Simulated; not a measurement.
# C3Sc2, r2SCAN: a self-consistent calculation at fixed positions

Program: an electronic-structure code (development build), plane waves with its own PAW datasets. The cell is a known structure type with other elements put in, then strained and with its atoms displaced. It was generated, and needn't be a real material.

## Input

Lengths are in Å, energies in eV and positions fractional. Keys for the starting density, mixing and convergence are left out.

```yaml
crystal:
  lattice:
    - [-0.037414, 3.433548, -0.005336]
    - [3.416363, -0.037414, -0.05115]
    - [1.771555, 1.70663, -5.519085]
  atoms:
    - { symbol: C, position: [0.962916, 0.003951, 0.002541] }
    - { symbol: Sc, position: [0.377647, 0.335722, 0.313194] }
    - { symbol: Sc, position: [0.650758, 0.641589, 0.704143] }
    - { symbol: C, position: [0.163943, 0.118774, 0.725781] }
    - { symbol: C, position: [0.8672, 0.883337, 0.26705] }
kpoints:
  mp_grid: { grid: [6, 6, 4], shift: [0.5, 0.5, 0.5] }
magnetization:
  spin_polarized: false
scf:
  occupations: { method: fermi_dirac, width: 0.0786 }
  lower_state_search: "off"
hamiltonian:
  pseudopotentials: { kind: paw }
  xc: r2scan
basis:
  ecutwfc: 500
```

## Result

- Free energy: -5037.6843 eV per cell, -1007.5369 eV per atom (its zero depends on the PAW datasets)
- Energy extrapolated to zero smearing: -5037.6691 eV per cell
- Valence electrons: 34
- k-points at the start of the run: 72
- Spin: not polarised

Electrons near each atom are the smooth valence density's integral over a sphere (radii in Å: C 1.06, Sc 1.40). The spheres may overlap, only waves up to 11 Å⁻¹ are summed, and the values aren't ionic charges.

| Atom | Electrons |
|---|---|
| C 1 | 4.01 |
| Sc 2 | 9.65 |
| Sc 3 | 9.60 |
| C 4 | 3.94 |
| C 5 | 4.02 |

Long-wave Fourier components of the smooth valence density, as its integral over the cell times exp(-iG·r), in electrons:

| h k l | d, Å | Re | Im |
|---|---|---|---|
| 0 0 1 | 5.489 | -3.73 | 0.26 |
| 0 1 1 | 3.289 | -2.35 | -0.18 |
| 1 0 1 | 3.280 | -0.38 | 1.24 |
| 1 0 0 | 3.273 | -3.28 | 1.07 |
| 0 1 0 | 3.233 | -1.35 | -0.64 |
| 0 0 2 | 2.744 | -11.1 | 0.71 |
| 0 1 2 | 2.535 | 8.71 | -0.64 |
| 1 0 2 | 2.508 | 9.07 | -1.55 |
| 1 0 -1 | 2.499 | 8.29 | 0.56 |
| 0 1 -1 | 2.460 | 8.92 | 1.36 |
| 1 -1 0 | 2.448 | 15.3 | -1.57 |
| 1 1 1 | 2.395 | 15.1 | -0.73 |
| 1 -1 -1 | 2.252 | -1.91 | 0.73 |
| 1 -1 1 | 2.220 | -2.40 | 1.12 |

This state isn't known to be the ground state.
